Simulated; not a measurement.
# O2NH2, r2SCAN: a self-consistent calculation at fixed positions

Program: an electronic-structure code (development build), plane waves with its own PAW datasets. The system is an isolated atom, molecule or cluster in a periodic box.

## Input

Lengths are in Å, energies in eV and positions fractional. Keys for the starting density, mixing and convergence are left out.

```yaml
crystal:
  lattice:
    - [10.129983, 0.0, 0.0]
    - [0.0, 11.723053, 0.0]
    - [0.0, 0.0, 12.097315]
  atoms:
    - { symbol: O, position: [0.534766379, 0.401712135, 0.517529635] }
    - { symbol: O, position: [0.458667503, 0.454446406, 0.443257701] }
    - { symbol: "N", position: [0.519698291, 0.552563517, 0.409376657], spin: 1.0 }
    - { symbol: H, position: [0.509041236, 0.433829779, 0.590623343] }
    - { symbol: H, position: [0.541332497, 0.598287865, 0.477381639] }
kpoints:
  mp_grid: { grid: [1, 1, 1], shift: [0.0, 0.0, 0.0] }
magnetization:
  spin_polarized: true
scf:
  occupations: { method: fermi_dirac }
hamiltonian:
  pseudopotentials: { kind: paw }
  xc: r2scan
basis:
  ecutwfc: 500
```

## Result

- Free energy: -1546.8249 eV per cell, -309.3650 eV per atom (its zero depends on the PAW datasets)
- Energy extrapolated to zero smearing: -1546.8249 eV per cell
- Valence electrons: 19
- k-points at the start of the run: 1
- Spin: collinear
- Total spin moment of the cell: about 1.0 μB

Electrons near each atom are the smooth valence density's integral over a sphere (radii in Å: O 0.95, N 1.02, H 0.66). The spheres may overlap, only waves up to 11 Å⁻¹ are summed, and the values aren't ionic charges. The spin moments are the program's own, from other spheres that don't overlap.

| Atom | Electrons | Spin moment, μB |
|---|---|---|
| O 1 | 6.01 | 0.02 |
| O 2 | 6.03 | 0.10 |
| N 3 | 5.18 | 0.21 |
| H 4 | 0.99 | 0.00 |
| H 5 | 1.00 | 0.00 |

Long-wave Fourier components of the smooth valence density, as its integral over the cell times exp(-iG·r), in electrons:

| h k l | d, Å | Re | Im |
|---|---|---|---|
| 0 0 1 | 12.097 | -17.2 | -3.89 |
| 0 1 0 | 11.723 | -16.6 | -3.38 |
| 1 0 0 | 10.130 | -17.9 | 0.66 |
| 0 1 1 | 8.419 | 15.9 | 7.11 |
| 0 1 -1 | 8.419 | 14.1 | -0.25 |
| 1 0 1 | 7.767 | 15.8 | 3.04 |
| 1 0 -1 | 7.767 | 16.5 | -4.29 |
| 1 1 0 | 7.665 | 15.7 | 2.77 |
| 1 -1 0 | 7.665 | 15.6 | -3.56 |
| 1 1 1 | 6.475 | -14.8 | -5.96 |
| 1 1 -1 | 6.475 | -13.6 | 0.27 |
| 1 -1 1 | 6.475 | -12.8 | -0.23 |
| 1 -1 -1 | 6.475 | -15.2 | 7.40 |
| 0 0 2 | 6.049 | 12.5 | 6.16 |

This state isn't known to be the ground state.
